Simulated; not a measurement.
# Ga4Cl4Te4, PBE: a self-consistent calculation at fixed positions

Program: an electronic-structure code (development build), plane waves with its own PAW datasets. The cell is strained, with displaced atoms. It was generated, and needn't be a real material.

## Input

Lengths are in Å, energies in eV and positions fractional. Keys for the starting density, mixing and convergence are left out.

```yaml
crystal:
  lattice:
    - [5.773067, 0.014558, 0.074399]
    - [0.035986, 14.03863, 0.046407]
    - [0.051896, 0.013095, 4.076235]
  atoms:
    - { symbol: Ga, position: [0.018068, 0.3057, 0.014471] }
    - { symbol: Ga, position: [0.959591, 0.686203, 0.041739] }
    - { symbol: Ga, position: [0.539079, 0.176083, 0.475692] }
    - { symbol: Ga, position: [0.485411, 0.814804, 0.495722] }
    - { symbol: Cl, position: [0.251564, 0.429974, 0.011973] }
    - { symbol: Cl, position: [0.733162, 0.564616, 0.945746] }
    - { symbol: Cl, position: [0.774577, 0.089286, 0.486129] }
    - { symbol: Cl, position: [0.238285, 0.931346, 0.502943] }
    - { symbol: Te, position: [0.224966, 0.159252, 0.009039] }
    - { symbol: Te, position: [0.753665, 0.841266, 0.035816] }
    - { symbol: Te, position: [0.725845, 0.349714, 0.486739] }
    - { symbol: Te, position: [0.253839, 0.646282, 0.446451] }
kpoints:
  mp_grid: { grid: [3, 2, 5], shift: [0.0, 0.0, 0.5] }
magnetization:
  spin_polarized: false
scf:
  occupations: { method: fermi_dirac }
  lower_state_search: "off"
hamiltonian:
  pseudopotentials: { kind: paw }
  xc: pbe
basis:
  ecutwfc: 420
```

## Result

- Free energy: -47375.5641 eV per cell, -3947.9637 eV per atom (its zero depends on the PAW datasets)
- Energy extrapolated to zero smearing: -47375.5641 eV per cell
- Valence electrons: 144
- k-points at the start of the run: 16
- Spin: not polarised

Electrons near each atom are the smooth valence density's integral over a sphere (radii in Å: Ga 1.40, Cl 1.28, Te 1.40). The spheres may overlap, only waves up to 11 Å⁻¹ are summed, and the values aren't ionic charges.

| Atom | Electrons |
|---|---|
| Ga 1 | 12.27 |
| Ga 2 | 12.25 |
| Ga 3 | 12.77 |
| Ga 4 | 12.23 |
| Cl 5 | 6.23 |
| Cl 6 | 6.22 |
| Cl 7 | 6.58 |
| Cl 8 | 6.24 |
| Te 9 | 14.23 |
| Te 10 | 14.25 |
| Te 11 | 14.11 |
| Te 12 | 14.12 |

Long-wave Fourier components of the smooth valence density, as its integral over the cell times exp(-iG·r), in electrons:

| h k l | d, Å | Re | Im |
|---|---|---|---|
| 0 1 0 | 14.038 | -0.84 | -1.20 |
| 0 2 0 | 7.019 | -37.7 | -2.47 |
| 1 0 0 | 5.772 | 0.68 | 3.10 |
| 1 1 0 | 5.347 | -13.7 | -1.50 |
| 1 -1 0 | 5.329 | -12.3 | 1.73 |
| 0 3 0 | 4.679 | -4.82 | 0.43 |
| 1 2 0 | 4.469 | -25.5 | -6.31 |
| 1 -2 0 | 4.447 | 21.8 | -0.26 |
| 0 0 1 | 4.075 | -0.10 | -12.6 |
| 0 1 1 | 3.920 | -3.74 | 0.13 |
| 0 1 -1 | 3.907 | -10.2 | -0.41 |
| 1 3 0 | 3.644 | 37.6 | 0.35 |
| 1 -3 0 | 3.626 | 27.5 | -4.77 |
| 0 2 1 | 3.534 | -5.59 | 7.10 |

This state isn't known to be the ground state.
